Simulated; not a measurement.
# Pd2Ga4Tm2, r2SCAN: a self-consistent calculation at fixed positions

Program: an electronic-structure code (development build), plane waves with its own PAW datasets. The cell is strained, with displaced atoms. It was generated, and needn't be a real material.

## Input

Lengths are in Å, energies in eV and positions fractional. Keys for the starting density, mixing and convergence are left out.

```yaml
crystal:
  lattice:
    - [4.352905, 1.1e-05, -0.000872]
    - [2.176441, -4.990795, 0.000126]
    - [0.001317, 0.00074, -6.577316]
  atoms:
    - { symbol: Pd, position: [0.887662, 0.359564, 0.756225] }
    - { symbol: Pd, position: [0.10249, 0.638104, 0.247802] }
    - { symbol: Ga, position: [0.392432, 0.30036, 0.983542] }
    - { symbol: Ga, position: [0.593122, 0.742894, 0.396758] }
    - { symbol: Ga, position: [0.568311, 0.701592, 0.06835] }
    - { symbol: Ga, position: [0.420677, 0.200117, 0.562126] }
    - { symbol: Tm, position: [0.053944, 0.784742, 0.765781] }
    - { symbol: Tm, position: [0.877978, 0.194651, 0.276058] }
kpoints:
  mp_grid: { grid: [5, 4, 3], shift: [0.0, 0.0, 0.0] }
magnetization:
  spin_polarized: false
scf:
  occupations: { method: gaussian, width: 0.0177 }
  lower_state_search: standard
hamiltonian:
  pseudopotentials: { kind: paw }
  xc: r2scan
basis:
  ecutwfc: 500
```

## Result

- Free energy: -54979.9818 eV per cell, -6872.4977 eV per atom (its zero depends on the PAW datasets)
- Energy extrapolated to zero smearing: -54979.9786 eV per cell
- Valence electrons: 134
- k-points at the start of the run: 31
- Spin: not polarised

Electrons near each atom are the smooth valence density's integral over a sphere (radii in Å: Pd 1.40, Ga 1.40, Tm 1.40). The spheres may overlap, only waves up to 11 Å⁻¹ are summed, and the values aren't ionic charges.

| Atom | Electrons |
|---|---|
| Pd 1 | 17.46 |
| Pd 2 | 17.71 |
| Ga 3 | 12.25 |
| Ga 4 | 12.60 |
| Ga 5 | 12.52 |
| Ga 6 | 12.21 |
| Tm 7 | 20.93 |
| Tm 8 | 21.03 |

Long-wave Fourier components of the smooth valence density, as its integral over the cell times exp(-iG·r), in electrons:

| h k l | d, Å | Re | Im |
|---|---|---|---|
| 0 0 1 | 6.577 | 1.67 | -6.23 |
| 0 1 0 | 4.991 | -12.6 | 1.10 |
| 1 0 0 | 3.990 | 16.5 | 5.86 |
| 1 1 0 | 3.990 | 7.36 | 5.02 |
| 0 1 -1 | 3.976 | -12.0 | 3.93 |
| 0 1 1 | 3.975 | -7.47 | 4.78 |
| 1 0 1 | 3.412 | 7.43 | 3.31 |
| 1 1 1 | 3.412 | -4.11 | -1.58 |
| 1 1 -1 | 3.411 | 12.9 | 7.66 |
| 1 0 -1 | 3.411 | -9.68 | -12.6 |
| 0 0 2 | 3.289 | -31.9 | 6.48 |
| 0 1 -2 | 2.746 | 7.04 | -8.18 |
| 0 1 2 | 2.746 | -0.33 | -5.99 |
| 1 -1 0 | 2.643 | -8.97 | -1.48 |

This state isn't known to be the ground state.
